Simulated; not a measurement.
# Ge4Pd4, PBE: a self-consistent calculation at fixed positions

Program: an electronic-structure code (development build), plane waves with its own PAW datasets. The cell is strained, with displaced atoms. It was generated, and needn't be a real material.

## Input

Lengths are in Å, energies in eV and positions fractional. Keys for the starting density, mixing and convergence are left out.

```yaml
crystal:
  lattice:
    - [5.701155, -0.046312, 0.071381]
    - [-0.027882, 3.386324, 0.10183]
    - [0.077269, 0.183095, 5.975612]
  atoms:
    - { symbol: Ge, position: [0.16145, 0.31664, 0.584432] }
    - { symbol: Ge, position: [0.311303, 0.71559, 0.061489] }
    - { symbol: Ge, position: [0.708724, 0.250867, 0.932139] }
    - { symbol: Ge, position: [0.830506, 0.764251, 0.422383] }
    - { symbol: Pd, position: [0.031567, 0.272077, 0.182984] }
    - { symbol: Pd, position: [0.515836, 0.770975, 0.689997] }
    - { symbol: Pd, position: [0.490532, 0.242996, 0.328427] }
    - { symbol: Pd, position: [0.994481, 0.778002, 0.803345] }
kpoints:
  mp_grid: { grid: [3, 5, 3], shift: [0.5, 0.5, 0.0] }
magnetization:
  spin_polarized: false
scf:
  occupations: { method: fermi_dirac }
  lower_state_search: "off"
hamiltonian:
  pseudopotentials: { kind: paw }
  xc: pbe
basis:
  ecutwfc: 420
```

## Result

- Free energy: -45072.6046 eV per cell, -5634.0756 eV per atom (its zero depends on the PAW datasets)
- Energy extrapolated to zero smearing: -45072.5635 eV per cell
- Valence electrons: 128
- k-points at the start of the run: 23
- Spin: not polarised

Electrons near each atom are the smooth valence density's integral over a sphere (radii in Å: Ge 1.40, Pd 1.40). The spheres may overlap, only waves up to 11 Å⁻¹ are summed, and the values aren't ionic charges.

| Atom | Electrons |
|---|---|
| Ge 1 | 13.46 |
| Ge 2 | 13.43 |
| Ge 3 | 13.32 |
| Ge 4 | 13.35 |
| Pd 5 | 17.85 |
| Pd 6 | 17.69 |
| Pd 7 | 17.65 |
| Pd 8 | 17.93 |

Long-wave Fourier components of the smooth valence density, as its integral over the cell times exp(-iG·r), in electrons:

| h k l | d, Å | Re | Im |
|---|---|---|---|
| 0 0 1 | 5.966 | -0.54 | 2.20 |
| 1 0 0 | 5.699 | 4.43 | -1.13 |
| 1 0 1 | 4.176 | 1.70 | -0.42 |
| 1 0 -1 | 4.068 | 9.70 | -2.18 |
| 0 1 0 | 3.381 | -2.85 | 0.44 |
| 0 1 1 | 3.022 | -26.1 | 2.13 |
| 0 0 2 | 2.983 | -8.41 | 0.37 |
| 1 -1 0 | 2.931 | -0.09 | 7.14 |
| 1 1 0 | 2.886 | -4.63 | 5.54 |
| 0 1 -1 | 2.868 | 24.5 | -3.25 |
| 2 0 0 | 2.850 | 19.5 | -3.03 |
| 1 -1 -1 | 2.672 | -23.1 | 2.44 |
| 1 0 2 | 2.672 | -26.9 | -1.59 |
| 1 1 1 | 2.667 | 32.2 | -2.01 |

This state isn't known to be the ground state.
